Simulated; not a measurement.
# Al2O4Cu2, r2SCAN +U: a self-consistent calculation at fixed positions

Program: an electronic-structure code (development build), plane waves with its own PAW datasets. The cell matches entry 1537362 of the Crystallography Open Database, at 1.023 times its volume per atom.

## Input

Lengths are in Å, energies in eV and positions fractional. Keys for the starting density, mixing and convergence are left out.

```yaml
crystal:
  lattice:
    - [11.1816527, 1.31150665, 2.47188946]
    - [5.24068618, 2.7982698, 0.0]
    - [0.70028035, -1.31150665, -2.47188946]
  atoms:
    - { symbol: Al, position: [0.0, 0.5, 0.5], spin: 0.0 }
    - { symbol: Al, position: [0.5, 0.5, 0.0], spin: 0.0 }
    - { symbol: O, position: [0.12, 0.12, 0.0], spin: 0.0 }
    - { symbol: O, position: [0.62, 0.12, 0.5], spin: 0.0 }
    - { symbol: O, position: [0.38, 0.88, 0.5], spin: 0.0 }
    - { symbol: O, position: [0.88, 0.88, 0.0], spin: 0.0 }
    - { symbol: Cu, position: [0.0, 0.0, 0.0], spin: 1.0 }
    - { symbol: Cu, position: [0.5, 0.0, 0.5], spin: 1.0 }
kpoints:
  mp_grid: { grid: [4, 7, 6], shift: [0.0, 0.5, 0.0] }
magnetization:
  spin_polarized: true
scf:
  occupations: { method: fermi_dirac }
  lower_state_search: "off"
hamiltonian:
  pseudopotentials: { kind: paw }
  xc: r2scan
  hubbard:
    projectors: all-electron-ortho-atomic
    sites:
      - { species: Cu, l: d, u_eff: 4.4 }
      - { species: O, l: p, u_eff: 2.28 }
basis:
  ecutwfc: 500
```

## Result

- Free energy: -16619.6896 eV per cell, -2077.4612 eV per atom (its zero depends on the PAW datasets)
- Energy extrapolated to zero smearing: -16619.6896 eV per cell
- Valence electrons: 68
- k-points at the start of the run: 60
- Spin: collinear, with every site's spin moment under 0.01 μB

Electrons near each atom are the smooth valence density's integral over a sphere (radii in Å: Al 1.40, O 0.95, Cu 1.40). The spheres may overlap, only waves up to 11 Å⁻¹ are summed, and the values aren't ionic charges.

| Atom | Electrons |
|---|---|
| Al 1 | 4.59 |
| Al 2 | 4.59 |
| O 3 | 5.96 |
| O 4 | 5.96 |
| O 5 | 5.96 |
| O 6 | 5.96 |
| Cu 7 | 18.38 |
| Cu 8 | 18.38 |

Long-wave Fourier components of the smooth valence density, as its integral over the cell times exp(-iG·r), in electrons:

| h k l | d, Å | Re | Im |
|---|---|---|---|
| 2 1 0 | 5.703 | 16.8 | 0.00 |
| 4 2 0 | 2.851 | 26.0 | 0.00 |
| 0 1 0 | 2.472 | 37.7 | 0.00 |
| 1 0 -1 | 2.472 | 37.7 | 0.00 |
| 1 0 1 | 2.472 | 37.7 | 0.00 |
| 2 0 0 | 2.398 | 27.1 | 0.00 |
| 1 1 1 | 2.398 | 27.1 | 0.00 |
| 1 1 -1 | 2.398 | 27.1 | 0.00 |
| 2 2 0 | 2.157 | 10.7 | 0.00 |
| 3 1 -1 | 2.157 | 10.7 | 0.00 |
| 3 1 1 | 2.157 | 10.7 | 0.00 |
| 4 1 0 | 2.018 | 13.1 | 0.00 |
| 3 2 -1 | 2.018 | 13.1 | 0.00 |
| 3 2 1 | 2.018 | 13.1 | 0.00 |

This state isn't known to be the ground state.
